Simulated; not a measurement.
# W3Al6, r2SCAN: a self-consistent calculation at fixed positions

Program: an electronic-structure code (development build), plane waves with its own PAW datasets. The cell is strained, with displaced atoms. It was generated, and needn't be a real material.

## Input

Lengths are in Å, energies in eV and positions fractional. Keys for the starting density, mixing and convergence are left out.

```yaml
crystal:
  lattice:
    - [4.758784, 0.028557, 0.023501]
    - [-2.354661, 4.085529, -0.038542]
    - [0.032736, -0.043094, 6.80522]
  atoms:
    - { symbol: W, position: [0.524831, 0.585566, 0.182007] }
    - { symbol: W, position: [0.005372, 0.514987, 0.793112] }
    - { symbol: W, position: [0.475283, 0.957825, 0.504896] }
    - { symbol: Al, position: [0.790803, 0.162606, 0.149284] }
    - { symbol: Al, position: [0.692765, 0.860237, 0.875103] }
    - { symbol: Al, position: [0.871006, 0.717018, 0.516661] }
    - { symbol: Al, position: [0.16489, 0.855533, 0.159657] }
    - { symbol: Al, position: [0.290011, 0.147757, 0.833946] }
    - { symbol: Al, position: [0.149655, 0.336929, 0.505992] }
kpoints:
  mp_grid: { grid: [4, 5, 3], shift: [0.0, 0.0, 0.0] }
magnetization:
  spin_polarized: false
scf:
  occupations: { method: fermi_dirac }
  lower_state_search: "off"
hamiltonian:
  pseudopotentials: { kind: paw }
  xc: r2scan
basis:
  ecutwfc: 500
```

## Result

- Free energy: -34431.7261 eV per cell, -3825.7473 eV per atom (its zero depends on the PAW datasets)
- Energy extrapolated to zero smearing: -34431.6613 eV per cell
- Valence electrons: 60
- k-points at the start of the run: 31
- Spin: not polarised

Electrons near each atom are the smooth valence density's integral over a sphere (radii in Å: W 1.40, Al 1.40). The spheres may overlap, only waves up to 11 Å⁻¹ are summed, and the values aren't ionic charges.

| Atom | Electrons |
|---|---|
| W 1 | 12.69 |
| W 2 | 12.72 |
| W 3 | 12.57 |
| Al 4 | 2.70 |
| Al 5 | 2.80 |
| Al 6 | 2.79 |
| Al 7 | 2.54 |
| Al 8 | 2.54 |
| Al 9 | 2.75 |

Long-wave Fourier components of the smooth valence density, as its integral over the cell times exp(-iG·r), in electrons:

| h k l | d, Å | Re | Im |
|---|---|---|---|
| 0 0 1 | 6.804 | -3.11 | 1.21 |
| 1 0 0 | 4.137 | -7.69 | -0.33 |
| 0 1 0 | 4.099 | -6.57 | 8.67 |
| 1 -1 0 | 4.094 | -9.06 | 4.15 |
| 1 0 1 | 3.538 | 7.96 | 17.5 |
| 1 0 -1 | 3.532 | 4.40 | -12.9 |
| 0 1 -1 | 3.532 | -15.0 | 1.11 |
| 1 -1 1 | 3.531 | 12.2 | -14.0 |
| 0 1 1 | 3.491 | -8.35 | -1.57 |
| 1 -1 -1 | 3.485 | 5.46 | 14.6 |
| 0 0 2 | 3.402 | -3.74 | -2.87 |
| 1 -1 2 | 2.636 | -2.46 | -6.96 |
| 0 1 -2 | 2.635 | 12.3 | -1.41 |
| 1 0 2 | 2.631 | -6.30 | 6.54 |

This state isn't known to be the ground state.
